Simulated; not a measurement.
# LuAs3, a composed functional: a self-consistent calculation at fixed positions

Program: an electronic-structure code (development build), plane waves with its own PAW datasets. The cell is a known structure type with other elements put in, at an estimated volume, with no exact symmetry. It was generated, and needn't be a real material.

## Input

Lengths are in Å, energies in eV and positions fractional. Keys for the starting density, mixing and convergence are left out.

```yaml
crystal:
  lattice:
    - [4.40856651, 0.00983718, -0.01385602]
    - [0.00983718, 4.38366827, -0.00597376]
    - [-0.01385602, -0.00597376, 4.3991734]
  atoms:
    - { symbol: Lu, position: [0.008441, 0.980366, 0.97241] }
    - { symbol: As, position: [0.00429, 0.491711, 0.497137] }
    - { symbol: As, position: [0.516651, 0.036732, 0.522508] }
    - { symbol: As, position: [0.502517, 0.50743, 0.98033] }
kpoints:
  mp_grid: { grid: [4, 4, 4], shift: [0.5, 0.0, 0.5] }
magnetization:
  spin_polarized: false
scf:
  occupations: { method: fermi_dirac }
  lower_state_search: "off"
hamiltonian:
  pseudopotentials: { kind: paw }
  xc:
    exchange: { pbe: { weight: 1.0, kappa: 0.912, mu: 0.214 } }
    correlation: { pbe: { weight: 1.0, beta: 0.0611 } }
basis:
  ecutwfc: 420
```

## Result

- Free energy: -29301.0276 eV per cell, -7325.2569 eV per atom (its zero depends on the PAW datasets)
- Energy extrapolated to zero smearing: -29300.9949 eV per cell
- Valence electrons: 70
- k-points at the start of the run: 32
- Spin: not polarised

Electrons near each atom are the smooth valence density's integral over a sphere (radii in Å: Lu 1.40, As 1.40). The spheres may overlap, only waves up to 11 Å⁻¹ are summed, and the values aren't ionic charges.

| Atom | Electrons |
|---|---|
| Lu 1 | 22.81 |
| As 2 | 13.89 |
| As 3 | 13.90 |
| As 4 | 13.90 |

Long-wave Fourier components of the smooth valence density, as its integral over the cell times exp(-iG·r), in electrons:

| h k l | d, Å | Re | Im |
|---|---|---|---|
| 1 0 0 | 4.409 | 8.24 | 0.06 |
| 0 0 1 | 4.399 | 7.93 | 6.55 |
| 0 1 0 | 4.384 | 7.78 | -0.30 |
| 1 0 -1 | 3.124 | 6.84 | -1.70 |
| 1 1 0 | 3.115 | 7.68 | 3.73 |
| 0 1 -1 | 3.109 | 7.33 | 2.10 |
| 1 0 1 | 3.104 | 6.77 | -1.37 |
| 1 -1 0 | 3.102 | 6.98 | -3.23 |
| 0 1 1 | 3.101 | 7.08 | 8.81 |
| 1 1 -1 | 2.550 | 41.7 | -4.88 |
| 1 -1 -1 | 2.538 | 40.6 | -4.62 |
| 1 1 1 | 2.535 | 40.4 | 0.58 |
| 1 -1 1 | 2.532 | 41.7 | 0.63 |
| 2 0 0 | 2.204 | 37.0 | -3.75 |

This state isn't known to be the ground state.
